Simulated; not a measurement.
# ZrPH2S, PBE: a self-consistent calculation at fixed positions

Program: an electronic-structure code (development build), plane waves with its own PAW datasets. The cell is a stack of two films. It was generated, and needn't be a real material.

## Input

Lengths are in Å, energies in eV and positions fractional. Keys for the starting density, mixing and convergence are left out.

```yaml
crystal:
  lattice:
    - [3.83457, -0.045671, 0.009216]
    - [1.956837, -3.351511, -8.0e-06]
    - [0.017448, 0.010091, 6.9317]
  atoms:
    - { symbol: Zr, position: [0.841813, 0.774099, 0.278297] }
    - { symbol: P, position: [0.498793, 0.442564, 0.086003] }
    - { symbol: H, position: [0.057739, 0.848856, 0.505261] }
    - { symbol: H, position: [0.731372, 0.513772, 0.748636] }
    - { symbol: S, position: [0.100863, 0.846898, 0.861124] }
kpoints:
  mp_grid: { grid: [6, 5, 3], shift: [0.5, 0.0, 0.5] }
magnetization:
  spin_polarized: false
scf:
  occupations: { method: fermi_dirac }
  lower_state_search: "off"
hamiltonian:
  pseudopotentials: { kind: paw }
  xc: pbe
basis:
  ecutwfc: 420
```

## Result

- Free energy: -5871.0136 eV per cell, -1174.2027 eV per atom (its zero depends on the PAW datasets)
- Energy extrapolated to zero smearing: -5870.9629 eV per cell
- Valence electrons: 25
- k-points at the start of the run: 45
- Spin: not polarised

Electrons near each atom are the smooth valence density's integral over a sphere (radii in Å: Zr 1.40, P 1.39, H 0.66, S 1.32). The spheres may overlap, only waves up to 11 Å⁻¹ are summed, and the values aren't ionic charges.

| Atom | Electrons |
|---|---|
| Zr 1 | 10.02 |
| P 2 | 4.77 |
| H 3 | 0.65 |
| H 4 | 0.45 |
| S 5 | 5.12 |

Long-wave Fourier components of the smooth valence density, as its integral over the cell times exp(-iG·r), in electrons:

| h k l | d, Å | Re | Im |
|---|---|---|---|
| 0 0 1 | 6.932 | 4.09 | -7.28 |
| 0 0 2 | 3.466 | -5.92 | 3.17 |
| 1 1 0 | 3.357 | 0.67 | 5.95 |
| 0 1 0 | 3.328 | 0.46 | 8.87 |
| 1 0 0 | 3.288 | 4.47 | 3.92 |
| 1 1 1 | 3.025 | 7.16 | 5.14 |
| 1 1 -1 | 3.018 | -1.23 | -5.35 |
| 0 1 -1 | 3.003 | -4.79 | -1.33 |
| 0 1 1 | 2.997 | 2.70 | -0.29 |
| 1 0 1 | 2.978 | 3.87 | -2.24 |
| 1 0 -1 | 2.965 | -6.75 | -0.80 |
| 1 1 2 | 2.415 | 2.59 | -2.34 |
| 1 1 -2 | 2.408 | 4.97 | -1.49 |
| 0 1 -2 | 2.404 | 2.94 | -5.96 |

This state isn't known to be the ground state.
